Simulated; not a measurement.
# Ge2N2Br2, r2SCAN: a self-consistent calculation at fixed positions

Program: an electronic-structure code (development build), plane waves with its own PAW datasets. The cell is a known structure type with other elements put in, at an estimated volume, with no exact symmetry. It was generated, and needn't be a real material.

## Input

Lengths are in Å, energies in eV and positions fractional. Keys for the starting density, mixing and convergence are left out.

```yaml
crystal:
  lattice:
    - [4.13709516, 0.24979597, -0.01368168]
    - [0.21732741, 3.48795665, 0.0598974]
    - [-0.02892273, 0.14553635, 8.71385967]
  atoms:
    - { symbol: Ge, position: [0.027984, 0.421895, 0.114785] }
    - { symbol: Ge, position: [0.466828, 0.061677, 0.9164] }
    - { symbol: "N", position: [0.023177, 0.02624, 0.940551] }
    - { symbol: "N", position: [0.479769, 0.497757, 0.015552] }
    - { symbol: Br, position: [0.086257, 0.064564, 0.328521] }
    - { symbol: Br, position: [0.496545, 0.495054, 0.688509] }
kpoints:
  mp_grid: { grid: [5, 5, 2], shift: [0.5, 0.0, 0.0] }
magnetization:
  spin_polarized: false
scf:
  occupations: { method: fermi_dirac }
  lower_state_search: "off"
hamiltonian:
  pseudopotentials: { kind: paw }
  xc: r2scan
basis:
  ecutwfc: 500
```

## Result

- Free energy: -14958.4657 eV per cell, -2493.0776 eV per atom (its zero depends on the PAW datasets)
- Energy extrapolated to zero smearing: -14958.4500 eV per cell
- Valence electrons: 52
- k-points at the start of the run: 26
- Spin: not polarised

Electrons near each atom are the smooth valence density's integral over a sphere (radii in Å: Ge 1.40, N 1.02, Br 1.40). The spheres may overlap, only waves up to 11 Å⁻¹ are summed, and the values aren't ionic charges.

| Atom | Electrons |
|---|---|
| Ge 1 | 13.02 |
| Ge 2 | 13.64 |
| N 3 | 4.78 |
| N 4 | 4.90 |
| Br 5 | 6.16 |
| Br 6 | 6.09 |

Long-wave Fourier components of the smooth valence density, as its integral over the cell times exp(-iG·r), in electrons:

| h k l | d, Å | Re | Im |
|---|---|---|---|
| 0 0 1 | 8.710 | 25.1 | -0.40 |
| 0 0 2 | 4.355 | 8.39 | 1.16 |
| 1 0 0 | 4.113 | -0.50 | -7.63 |
| 1 0 -1 | 3.734 | 0.26 | 13.4 |
| 1 0 1 | 3.705 | -3.04 | -20.1 |
| 0 1 0 | 3.467 | -0.03 | -11.0 |
| 0 1 1 | 3.260 | -1.14 | -0.35 |
| 0 1 -1 | 3.184 | 2.92 | -13.0 |
| 1 0 -2 | 3.005 | -5.03 | 9.38 |
| 1 0 2 | 2.976 | -2.14 | -11.6 |
| 0 0 3 | 2.903 | 4.54 | 2.76 |
| 1 1 0 | 2.827 | -7.42 | -3.67 |
| 0 1 2 | 2.759 | 2.63 | 19.4 |
| 1 1 1 | 2.706 | -13.7 | 2.58 |

This state isn't known to be the ground state.
